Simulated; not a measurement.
# Cs2S2, PBE with spin-orbit coupling: a self-consistent calculation at fixed positions

Program: an electronic-structure code (development build), plane waves with its own PAW datasets. The cell is strained, with displaced atoms. It was generated, and needn't be a real material.

## Input

Lengths are in Å, energies in eV and positions fractional. Keys for the starting density, mixing and convergence are left out.

```yaml
crystal:
  lattice:
    - [-0.00449, 5.591391, 0.20572]
    - [5.878238, -0.00449, -0.028968]
    - [2.973356, 2.534366, -7.085823]
  atoms:
    - { symbol: Cs, position: [0.505751, 0.42294, 0.011337] }
    - { symbol: Cs, position: [0.291303, 0.763065, 0.483444] }
    - { symbol: S, position: [0.959868, 0.049561, 0.023233] }
    - { symbol: S, position: [0.731172, 0.204619, 0.486063] }
kpoints:
  mp_grid: { grid: [4, 4, 3], shift: [0.5, 0.5, 0.5] }
magnetization:
  noncollinear: true
  spin_orbit: true
scf:
  occupations: { method: methfessel_paxton, width: 0.1592 }
hamiltonian:
  pseudopotentials: { kind: paw_fr }
  xc: pbe
basis:
  ecutwfc: 420
```

## Result

- Free energy: -13154.6101 eV per cell, -3288.6525 eV per atom (its zero depends on the PAW datasets)
- Energy extrapolated to zero smearing: -13154.6077 eV per cell
- Valence electrons: 30
- k-points at the start of the run: 24
- Spin: spinor wavefunctions, with every site's spin moment under 0.01 μB

Electrons near each atom are the smooth valence density's integral over a sphere (radii in Å: Cs 1.40, S 1.32). The spheres may overlap, only waves up to 11 Å⁻¹ are summed, and the values aren't ionic charges.

| Atom | Electrons |
|---|---|
| Cs 1 | 6.67 |
| Cs 2 | 6.67 |
| S 3 | 4.95 |
| S 4 | 4.94 |

Long-wave Fourier components of the smooth valence density, as its integral over the cell times exp(-iG·r), in electrons:

| h k l | d, Å | Re | Im |
|---|---|---|---|
| 0 0 1 | 7.160 | 0.00 | -2.54 |
| 0 1 1 | 5.457 | -2.82 | -6.13 |
| 0 1 0 | 5.419 | 1.16 | -2.98 |
| 1 0 0 | 5.332 | -3.44 | 0.42 |
| 1 0 1 | 5.076 | 0.77 | 2.25 |
| 1 -1 0 | 4.049 | -1.09 | 1.24 |
| 1 1 1 | 4.045 | 0.20 | 0.20 |
| 1 0 -1 | 3.765 | 0.57 | 1.73 |
| 0 1 2 | 3.723 | 0.00 | -2.49 |
| 0 1 -1 | 3.687 | -1.68 | -3.60 |
| 1 -1 -1 | 3.618 | 13.6 | -1.53 |
| 1 1 0 | 3.593 | 13.9 | 1.52 |
| 0 0 2 | 3.580 | 14.8 | -0.13 |
| 1 0 2 | 3.503 | -1.79 | -0.30 |

A later search on this cell and these settings reached a state 64 meV per atom lower, so the state above isn't the ground state.
